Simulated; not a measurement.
# Cl4Be2, PBEsol: a self-consistent calculation at fixed positions

Program: an electronic-structure code (development build), plane waves with its own PAW datasets. The cell is a slab in vacuum. It was generated, and needn't be a real material.

## Input

Lengths are in Å, energies in eV and positions fractional. Keys for the starting density, mixing and convergence are left out.

```yaml
crystal:
  lattice:
    - [5.310507, 0.0, 0.0]
    - [-0.134896, -5.186731, 0.0]
    - [0.0, 0.0, 19.26744997]
  atoms:
    - { symbol: Cl, position: [0.43161, 0.727836, 0.55527756] }
    - { symbol: Cl, position: [0.046576, 0.777355, 0.44115854] }
    - { symbol: Cl, position: [0.470797, 0.28103, 0.44876635] }
    - { symbol: Cl, position: [0.049314, 0.217197, 0.55884147] }
    - { symbol: Be, position: [0.214615, 0.014965, 0.4992416] }
    - { symbol: Be, position: [0.266159, 0.504138, 0.50219667] }
kpoints:
  mp_grid: { grid: [4, 4, 1], shift: [0.5, 0.5, 0.0] }
magnetization:
  spin_polarized: false
scf:
  occupations: { method: fermi_dirac, width: 0.018 }
  lower_state_search: "off"
hamiltonian:
  pseudopotentials: { kind: paw }
  xc: pbesol
efield:
  axis: 3
  dipole_correction: true
basis:
  ecutwfc: 420
```

## Result

- Free energy: -4431.5744 eV per cell, -738.5957 eV per atom (its zero depends on the PAW datasets)
- Energy extrapolated to zero smearing: -4431.5744 eV per cell
- Valence electrons: 32
- k-points at the start of the run: 8
- Spin: not polarised

Electrons near each atom are the smooth valence density's integral over a sphere (radii in Å: Cl 1.28, Be 1.31). The spheres may overlap, only waves up to 11 Å⁻¹ are summed, and the values aren't ionic charges.

| Atom | Electrons |
|---|---|
| Cl 1 | 6.38 |
| Cl 2 | 6.32 |
| Cl 3 | 6.31 |
| Cl 4 | 6.36 |
| Be 5 | 3.03 |
| Be 6 | 3.03 |

Long-wave Fourier components of the smooth valence density, as its integral over the cell times exp(-iG·r), in electrons:

| h k l | d, Å | Re | Im |
|---|---|---|---|
| 0 0 1 | 19.267 | -29.7 | 0.17 |
| 0 0 2 | 9.634 | 23.3 | -0.28 |
| 0 0 3 | 6.423 | -14.7 | 0.28 |
| 1 0 0 | 5.309 | 0.20 | -9.19 |
| 0 1 0 | 5.187 | 0.24 | 0.04 |
| 1 0 1 | 5.118 | 0.44 | 8.57 |
| 1 0 -1 | 5.118 | -0.58 | 8.57 |
| 0 1 1 | 5.008 | 0.14 | 0.13 |
| 0 1 -1 | 5.008 | -0.54 | -0.10 |
| 0 0 4 | 4.817 | 5.79 | -0.18 |
| 1 0 2 | 4.649 | -1.18 | -6.91 |
| 1 0 -2 | 4.649 | 0.62 | -6.87 |
| 0 1 2 | 4.567 | -0.44 | -0.36 |
| 0 1 -2 | 4.567 | 0.61 | 0.06 |

This state isn't known to be the ground state.
